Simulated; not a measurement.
# Cu2ZnSnS4, LDA +U: a self-consistent calculation at fixed positions

Program: an electronic-structure code (development build), plane waves with its own PAW datasets. The cell is strained, with displaced atoms. It was generated, and needn't be a real material.

## Input

Lengths are in Å, energies in eV and positions fractional. Keys for the starting density, mixing and convergence are left out.

```yaml
crystal:
  lattice:
    - [-0.175757, 5.436967, 0.090285]
    - [5.799124, -0.175757, 0.04267]
    - [2.769088, 2.540476, -5.504706]
  atoms:
    - { symbol: Cu, position: [0.000731, 0.978092, 0.029222], spin: 1, spin_axis: [-0.86818, 0.17192, -0.46552] }
    - { symbol: Cu, position: [0.738875, 0.245638, 0.511235], spin: 1, spin_axis: [0.95755, -0.09408, 0.27249] }
    - { symbol: Zn, position: [0.246055, 0.731888, 0.502209] }
    - { symbol: Sn, position: [0.508091, 0.509311, 0.991011] }
    - { symbol: S, position: [0.384983, 0.886722, 0.743857] }
    - { symbol: S, position: [0.112965, 0.119001, 0.24273] }
    - { symbol: S, position: [0.90221, 0.362206, 0.743647] }
    - { symbol: S, position: [0.654653, 0.628112, 0.259775] }
kpoints:
  mp_grid: { grid: [4, 4, 3], shift: [0.5, 0.5, 0.5] }
magnetization:
  noncollinear: true
  spin_orbit: false
scf:
  occupations: { method: fermi_dirac }
hamiltonian:
  pseudopotentials: { kind: paw }
  xc: lda
  hubbard:
    projectors: all-electron-ortho-atomic
    sites: [{ species: Cu, l: d, u_eff: 4.1 }]
basis:
  ecutwfc: 420
```

## Result

- Free energy: -25717.3630 eV per cell, -3214.6704 eV per atom (its zero depends on the PAW datasets)
- Energy extrapolated to zero smearing: -25717.3607 eV per cell
- Valence electrons: 88
- k-points at the start of the run: 48
- Spin: spinor wavefunctions, with every site's spin moment under 0.01 μB

Electrons near each atom are the smooth valence density's integral over a sphere (radii in Å: Cu 1.40, Zn 1.40, Sn 1.40, S 1.32). The spheres may overlap, only waves up to 11 Å⁻¹ are summed, and the values aren't ionic charges.

| Atom | Electrons |
|---|---|
| Cu 1 | 18.75 |
| Cu 2 | 18.59 |
| Zn 3 | 11.22 |
| Sn 4 | 12.21 |
| S 5 | 5.32 |
| S 6 | 5.35 |
| S 7 | 5.28 |
| S 8 | 5.33 |

Eigenvalues of the Hubbard occupation matrices (spin and orbital together):

- Cu 1 3d: 0.97 0.97 0.98 0.98 0.99 0.99 0.99 0.99 0.99 0.99
- Cu 2 3d: 0.98 0.98 0.98 0.98 0.99 0.99 0.99 0.99 0.99 0.99

Long-wave Fourier components of the smooth valence density, as its integral over the cell times exp(-iG·r), in electrons:

| h k l | d, Å | Re | Im |
|---|---|---|---|
| 0 0 1 | 5.568 | 0.22 | -1.16 |
| 0 1 0 | 5.172 | 5.88 | -4.23 |
| 0 1 1 | 5.103 | 8.80 | 6.09 |
| 1 0 0 | 4.944 | 6.34 | 7.65 |
| 1 0 1 | 4.815 | 7.11 | -10.9 |
| 1 -1 0 | 4.090 | 0.22 | -1.64 |
| 1 1 1 | 3.841 | 0.34 | -3.07 |
| 1 -1 -1 | 3.318 | 49.2 | 13.3 |
| 1 -1 1 | 3.275 | 45.9 | -17.5 |
| 1 1 0 | 3.214 | 46.0 | -7.79 |
| 0 1 -1 | 3.149 | 5.32 | 11.6 |
| 1 0 -1 | 3.113 | 7.59 | -2.48 |
| 1 1 2 | 3.111 | 46.6 | 7.67 |
| 0 1 2 | 3.102 | 2.93 | -10.3 |

This state isn't known to be the ground state.
